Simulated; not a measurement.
# Si2Ru2Sm2, PBE: a self-consistent calculation at fixed positions

Program: an electronic-structure code (development build), plane waves with its own PAW datasets. The cell matches entry 1536476 of the Crystallography Open Database, at 1.001 times its volume per atom.

## Input

Lengths are in Å, energies in eV and positions fractional. Keys for the starting density, mixing and convergence are left out.

```yaml
crystal:
  lattice:
    - [4.18502, 0.0, 0.0]
    - [0.0, 4.18502, 0.0]
    - [0.0, 0.0, 6.689229]
  atoms:
    - { symbol: Si, position: [0.25, 0.25, 0.175] }
    - { symbol: Si, position: [0.75, 0.75, 0.825] }
    - { symbol: Ru, position: [0.75, 0.25, 0.0] }
    - { symbol: Ru, position: [0.25, 0.75, 0.0] }
    - { symbol: Sm, position: [0.25, 0.25, 0.679] }
    - { symbol: Sm, position: [0.75, 0.75, 0.321] }
kpoints:
  mp_grid: { grid: [4, 4, 3], shift: [0.5, 0.5, 0.5] }
magnetization:
  spin_polarized: false
scf:
  occupations: { method: fermi_dirac }
  lower_state_search: "off"
hamiltonian:
  pseudopotentials: { kind: paw }
  xc: pbe
basis:
  ecutwfc: 420
```

## Result

- Free energy: -29513.6688 eV per cell, -4918.9448 eV per atom (its zero depends on the PAW datasets)
- Energy extrapolated to zero smearing: -29512.9291 eV per cell
- Valence electrons: 72
- k-points at the start of the run: 6
- Spin: not polarised

Electrons near each atom are the smooth valence density's integral over a sphere (radii in Å: Si 1.40, Ru 1.40, Sm 1.40). The spheres may overlap, only waves up to 11 Å⁻¹ are summed, and the values aren't ionic charges.

| Atom | Electrons |
|---|---|
| Si 1 | 3.88 |
| Si 2 | 3.88 |
| Ru 3 | 15.53 |
| Ru 4 | 15.53 |
| Sm 5 | 13.77 |
| Sm 6 | 13.77 |

Long-wave Fourier components of the smooth valence density, as its integral over the cell times exp(-iG·r), in electrons:

| h k l | d, Å | Re | Im |
|---|---|---|---|
| 0 0 1 | 6.689 | 19.8 | 0.00 |
| 0 1 1 | 3.548 | 15.2 | 0.00 |
| 0 1 -1 | 3.548 | -15.2 | 0.00 |
| 1 0 1 | 3.548 | 15.2 | 0.00 |
| 1 0 -1 | 3.548 | -15.2 | 0.00 |
| 0 0 2 | 3.345 | 7.27 | 0.00 |
| 1 1 0 | 2.959 | -0.06 | 0.00 |
| 1 -1 0 | 2.959 | 0.06 | 0.00 |
| 1 1 1 | 2.706 | 23.5 | 0.00 |
| 1 1 -1 | 2.706 | 23.5 | 0.00 |
| 1 -1 1 | 2.706 | -23.5 | 0.00 |
| 1 -1 -1 | 2.706 | -23.5 | 0.00 |
| 0 1 2 | 2.613 | -12.6 | 0.00 |
| 0 1 -2 | 2.613 | 12.6 | 0.00 |

This state isn't known to be the ground state.
